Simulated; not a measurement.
# Sb2S10Ni4, a composed functional +U: a self-consistent calculation at fixed positions

Program: an electronic-structure code (development build), plane waves with its own PAW datasets. The cell is a known structure type with other elements put in, at an estimated volume. It was generated, and needn't be a real material.

## Input

Lengths are in Å, energies in eV and positions fractional. Keys for the starting density, mixing and convergence are left out.

```yaml
crystal:
  lattice:
    - [0.0, 7.216936, 0.0]
    - [7.216936, 0.0, 0.0]
    - [3.608468, 3.608468, -6.325591]
  atoms:
    - { symbol: Sb, position: [0.25, 0.25, 0.5] }
    - { symbol: Sb, position: [0.75, 0.75, 0.5] }
    - { symbol: S, position: [0.7967, 0.2967, 0.7224] }
    - { symbol: S, position: [0.2967, 0.4809, 0.7224] }
    - { symbol: S, position: [0.4809, 0.9809, 0.7224] }
    - { symbol: S, position: [0.9809, 0.7967, 0.7224] }
    - { symbol: S, position: [0.7033, 0.5191, 0.2776] }
    - { symbol: S, position: [0.2033, 0.7033, 0.2776] }
    - { symbol: S, position: [0.0191, 0.2033, 0.2776] }
    - { symbol: S, position: [0.5191, 0.0191, 0.2776] }
    - { symbol: Ni, position: [0.8675, 0.3675, 0.0] }
    - { symbol: Ni, position: [0.3675, 0.1325, 0.0] }
    - { symbol: Ni, position: [0.1325, 0.6325, 0.0] }
    - { symbol: Ni, position: [0.6325, 0.8675, 0.0] }
    - { symbol: S, position: [0.0, 0.0, 0.0] }
    - { symbol: S, position: [0.5, 0.5, 0.0] }
kpoints:
  mp_grid: { grid: [3, 3, 3], shift: [0.0, 0.0, 0.0] }
magnetization:
  spin_polarized: false
scf:
  occupations: { method: gaussian, width: 0.2202 }
  lower_state_search: "off"
hamiltonian:
  pseudopotentials: { kind: paw }
  xc: { exchange: r2scan, correlation: pbe }
  hubbard:
    projectors: all-electron-ortho-atomic
    sites: [{ species: Ni, l: d, u_eff: 4.82 }]
total_charge: 1
basis:
  ecutwfc: 500
```

## Result

- Free energy: -45421.3008 eV per cell, -2838.8313 eV per atom (its zero depends on the PAW datasets)
- Energy extrapolated to zero smearing: -45421.1019 eV per cell
- Valence electrons: 161
- k-points at the start of the run: 6
- Spin: not polarised

Electrons near each atom are the smooth valence density's integral over a sphere (radii in Å: Sb 1.40, S 1.32, Ni 1.38). The spheres may overlap, only waves up to 11 Å⁻¹ are summed, and the values aren't ionic charges.

| Atom | Electrons |
|---|---|
| Sb 1 | 12.54 |
| Sb 2 | 12.54 |
| S 3 | 4.97 |
| S 4 | 4.97 |
| S 5 | 4.97 |
| S 6 | 4.97 |
| S 7 | 4.97 |
| S 8 | 4.97 |
| S 9 | 4.97 |
| S 10 | 4.97 |
| Ni 11 | 16.97 |
| Ni 12 | 16.97 |
| Ni 13 | 16.97 |
| Ni 14 | 16.97 |
| S 15 | 4.90 |
| S 16 | 4.90 |

Eigenvalues of the Hubbard occupation matrices (for one spin):

- Ni 11 3d: 0.52 0.93 0.95 0.96 0.99
- Ni 12 3d: 0.52 0.93 0.95 0.96 0.99
- Ni 13 3d: 0.52 0.93 0.95 0.96 0.99
- Ni 14 3d: 0.52 0.93 0.95 0.96 0.99

Long-wave Fourier components of the smooth valence density, as its integral over the cell times exp(-iG·r), in electrons:

| h k l | d, Å | Re | Im |
|---|---|---|---|
| 0 0 1 | 6.326 | 44.1 | 0.00 |
| 1 1 1 | 5.103 | -7.12 | 0.00 |
| 1 -1 0 | 5.103 | -7.12 | 0.00 |
| 1 1 0 | 3.972 | -39.4 | 0.00 |
| 1 1 2 | 3.972 | -39.4 | 0.00 |
| 1 -1 1 | 3.972 | -39.4 | 0.00 |
| 1 -1 -1 | 3.972 | -39.4 | 0.00 |
| 0 2 1 | 3.608 | 10.2 | 0.00 |
| 2 0 1 | 3.608 | 10.2 | 0.00 |
| 0 0 2 | 3.163 | 58.1 | 0.00 |
| 0 2 0 | 3.134 | -16.3 | 0.00 |
| 0 2 2 | 3.134 | -16.3 | 0.00 |
| 2 0 0 | 3.134 | -16.3 | 0.00 |
| 2 0 2 | 3.134 | -16.3 | 0.00 |

This state isn't known to be the ground state.
